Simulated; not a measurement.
# Cl2H2Ca2, PBE: a self-consistent calculation at fixed positions

Program: an electronic-structure code (development build), plane waves with its own PAW datasets. The cell matches entry 1534948 of the Crystallography Open Database, at 1.040 times its volume per atom.

## Input

Lengths are in Å, energies in eV and positions fractional. Keys for the starting density, mixing and convergence are left out.

```yaml
crystal:
  lattice:
    - [3.894527, 0.0, 0.0]
    - [0.0, 3.894527, 0.0]
    - [0.0, 0.0, 6.926869]
  atoms:
    - { symbol: Cl, position: [0.25, 0.25, 0.6495] }
    - { symbol: Cl, position: [0.75, 0.75, 0.3505] }
    - { symbol: H, position: [0.75, 0.25, 0.0] }
    - { symbol: H, position: [0.25, 0.75, 0.0] }
    - { symbol: Ca, position: [0.25, 0.25, 0.1949] }
    - { symbol: Ca, position: [0.75, 0.75, 0.8051] }
kpoints:
  mp_grid: { grid: [5, 5, 3], shift: [0.0, 0.0, 0.0] }
magnetization:
  spin_polarized: false
scf:
  occupations: { method: cold, width: 0.0644 }
  lower_state_search: "off"
hamiltonian:
  pseudopotentials: { kind: paw }
  xc: pbe
basis:
  ecutwfc: 420
```

## Result

- Free energy: -5833.4758 eV per cell, -972.2460 eV per atom (its zero depends on the PAW datasets)
- Energy extrapolated to zero smearing: -5833.4758 eV per cell
- Valence electrons: 36
- k-points at the start of the run: 12
- Spin: not polarised

Electrons near each atom are the smooth valence density's integral over a sphere (radii in Å: Cl 1.28, H 0.66, Ca 1.40). The spheres may overlap, only waves up to 11 Å⁻¹ are summed, and the values aren't ionic charges.

| Atom | Electrons |
|---|---|
| Cl 1 | 6.24 |
| Cl 2 | 6.24 |
| H 3 | 0.66 |
| H 4 | 0.66 |
| Ca 5 | 8.37 |
| Ca 6 | 8.37 |

Long-wave Fourier components of the smooth valence density, as its integral over the cell times exp(-iG·r), in electrons:

| h k l | d, Å | Re | Im |
|---|---|---|---|
| 0 0 1 | 6.927 | 0.56 | 0.00 |
| 0 0 2 | 3.463 | -10.3 | 0.00 |
| 0 1 1 | 3.395 | -4.86 | 0.00 |
| 0 1 -1 | 3.395 | 4.86 | 0.00 |
| 1 0 1 | 3.395 | -4.86 | 0.00 |
| 1 0 -1 | 3.395 | 4.86 | 0.00 |
| 1 1 0 | 2.754 | -15.1 | 0.00 |
| 1 -1 0 | 2.754 | 15.1 | 0.00 |
| 0 1 2 | 2.588 | -11.5 | 0.00 |
| 0 1 -2 | 2.588 | 11.5 | 0.00 |
| 1 0 2 | 2.588 | -11.5 | 0.00 |
| 1 0 -2 | 2.588 | 11.5 | 0.00 |
| 1 1 1 | 2.559 | 1.29 | 0.00 |
| 1 1 -1 | 2.559 | 1.29 | 0.00 |

This state isn't known to be the ground state.
